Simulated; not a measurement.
# Hg2Pd4O8, a composed functional: a self-consistent calculation at fixed positions

Program: an electronic-structure code (development build), plane waves with its own PAW datasets. The cell is a known structure type with other elements put in, then strained and with its atoms displaced. It was generated, and needn't be a real material.

## Input

Lengths are in Å, energies in eV and positions fractional. Keys for the starting density, mixing and convergence are left out.

```yaml
crystal:
  lattice:
    - [0.026176, 4.417847, 4.42351]
    - [4.371844, -0.016262, 4.465948]
    - [4.407811, 4.496251, -0.052229]
  atoms:
    - { symbol: Hg, position: [0.972923, 0.016216, 0.004451] }
    - { symbol: Hg, position: [0.238847, 0.236781, 0.271007] }
    - { symbol: Pd, position: [0.669628, 0.625306, 0.566166] }
    - { symbol: Pd, position: [0.124418, 0.603604, 0.633825] }
    - { symbol: Pd, position: [0.627649, 0.593569, 0.177515] }
    - { symbol: Pd, position: [0.627229, 0.106258, 0.622066] }
    - { symbol: O, position: [0.370152, 0.420995, 0.378701] }
    - { symbol: O, position: [0.405236, 0.868368, 0.826333] }
    - { symbol: O, position: [0.387018, 0.380506, 0.85168] }
    - { symbol: O, position: [0.883028, 0.420449, 0.849903] }
    - { symbol: O, position: [0.840507, 0.352439, 0.358234] }
    - { symbol: O, position: [0.844706, 0.897235, 0.843302] }
    - { symbol: O, position: [0.335835, 0.886253, 0.372011] }
    - { symbol: O, position: [0.875419, 0.869004, 0.419589] }
kpoints:
  mp_grid: { grid: [4, 4, 4], shift: [0.5, 0.0, 0.5] }
magnetization:
  spin_polarized: false
scf:
  occupations: { method: fermi_dirac }
  lower_state_search: "off"
hamiltonian:
  pseudopotentials: { kind: paw }
  xc: { exchange: rpw86, correlation: lda }
basis:
  ecutwfc: 420
```

## Result

- Free energy: -60882.7275 eV per cell, -4348.7663 eV per atom (its zero depends on the PAW datasets)
- Energy extrapolated to zero smearing: -60882.5696 eV per cell
- Valence electrons: 160
- k-points at the start of the run: 32
- Spin: not polarised

Electrons near each atom are the smooth valence density's integral over a sphere (radii in Å: Hg 1.40, Pd 1.40, O 0.95). The spheres may overlap, only waves up to 11 Å⁻¹ are summed, and the values aren't ionic charges.

| Atom | Electrons |
|---|---|
| Hg 1 | 18.73 |
| Hg 2 | 19.13 |
| Pd 3 | 17.23 |
| Pd 4 | 17.66 |
| Pd 5 | 17.79 |
| Pd 6 | 17.65 |
| O 7 | 5.74 |
| O 8 | 5.57 |
| O 9 | 5.57 |
| O 10 | 5.69 |
| O 11 | 5.84 |
| O 12 | 5.66 |
| O 13 | 5.78 |
| O 14 | 5.72 |

Long-wave Fourier components of the smooth valence density, as its integral over the cell times exp(-iG·r), in electrons:

| h k l | d, Å | Re | Im |
|---|---|---|---|
| 0 0 1 | 5.187 | -17.6 | 1.02 |
| 0 1 0 | 5.131 | -6.43 | 2.33 |
| 1 1 1 | 5.108 | -10.6 | -9.32 |
| 1 0 0 | 5.067 | -1.49 | 11.8 |
| 1 1 0 | 4.470 | -2.98 | -0.40 |
| 1 0 1 | 4.464 | 4.07 | 2.31 |
| 0 1 1 | 4.376 | 2.75 | -1.14 |
| 0 1 -1 | 3.193 | 26.6 | -9.55 |
| 1 1 2 | 3.147 | 28.1 | 7.10 |
| 1 0 -1 | 3.130 | 24.0 | -5.10 |
| 2 1 1 | 3.126 | 26.3 | 0.48 |
| 1 2 1 | 3.124 | 25.8 | 5.82 |
| 1 -1 0 | 3.103 | 24.7 | 1.31 |
| 1 0 2 | 2.714 | 28.0 | 24.4 |

This state isn't known to be the ground state.
